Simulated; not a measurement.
# Si2Rh4Ce2, PBE: a self-consistent calculation at fixed positions

Program: an electronic-structure code (development build), plane waves with its own PAW datasets. The cell is strained, with displaced atoms. It was generated, and needn't be a real material.

## Input

Lengths are in Å, energies in eV and positions fractional. Keys for the starting density, mixing and convergence are left out.

```yaml
crystal:
  lattice:
    - [3.937974, 0.012846, -0.006652]
    - [1.940808, -8.623014, 0.023781]
    - [0.006695, 0.012437, -3.949187]
  atoms:
    - { symbol: Si, position: [0.316619, 0.33459, 0.763109] }
    - { symbol: Si, position: [0.699456, 0.64058, 0.280798] }
    - { symbol: Rh, position: [0.744304, 0.526798, 0.737391] }
    - { symbol: Rh, position: [0.191358, 0.517279, 0.252867] }
    - { symbol: Ce, position: [0.136494, 0.814359, 0.750751] }
    - { symbol: Ce, position: [0.947485, 0.193989, 0.250828] }
    - { symbol: Rh, position: [0.450232, 0.096197, 0.776685] }
    - { symbol: Rh, position: [0.552297, 0.897915, 0.258428] }
kpoints:
  mp_grid: { grid: [5, 2, 5], shift: [0.0, 0.0, 0.5] }
magnetization:
  spin_polarized: false
scf:
  occupations: { method: fermi_dirac }
  lower_state_search: "off"
hamiltonian:
  pseudopotentials: { kind: paw }
  xc: pbe
basis:
  ecutwfc: 420
```

## Result

- Free energy: -40039.0666 eV per cell, -5004.8833 eV per atom (its zero depends on the PAW datasets)
- Energy extrapolated to zero smearing: -40038.8961 eV per cell
- Valence electrons: 100
- k-points at the start of the run: 26
- Spin: not polarised

Electrons near each atom are the smooth valence density's integral over a sphere (radii in Å: Si 1.40, Rh 1.40, Ce 1.40). The spheres may overlap, only waves up to 11 Å⁻¹ are summed, and the values aren't ionic charges.

| Atom | Electrons |
|---|---|
| Si 1 | 4.19 |
| Si 2 | 5.30 |
| Rh 3 | 16.78 |
| Rh 4 | 16.80 |
| Ce 5 | 9.49 |
| Ce 6 | 9.47 |
| Rh 7 | 16.79 |
| Rh 8 | 16.66 |

Long-wave Fourier components of the smooth valence density, as its integral over the cell times exp(-iG·r), in electrons:

| h k l | d, Å | Re | Im |
|---|---|---|---|
| 0 1 0 | 8.629 | -1.89 | 4.40 |
| 0 2 0 | 4.315 | 22.2 | -6.78 |
| 0 0 1 | 3.949 | -0.03 | -0.20 |
| 1 0 0 | 3.845 | -11.0 | -1.74 |
| 1 1 0 | 3.834 | -21.2 | -3.76 |
| 0 1 -1 | 3.599 | -2.58 | -2.85 |
| 0 1 1 | 3.582 | 7.59 | -1.31 |
| 1 -1 0 | 3.259 | -15.9 | -0.57 |
| 1 2 0 | 3.240 | -8.02 | 0.24 |
| 0 2 -1 | 2.922 | -13.7 | -1.85 |
| 0 2 1 | 2.904 | 12.6 | -1.27 |
| 0 3 0 | 2.876 | -30.9 | 9.11 |
| 1 0 1 | 2.761 | -8.26 | -6.73 |
| 1 1 1 | 2.753 | 7.09 | 4.08 |

This state isn't known to be the ground state.
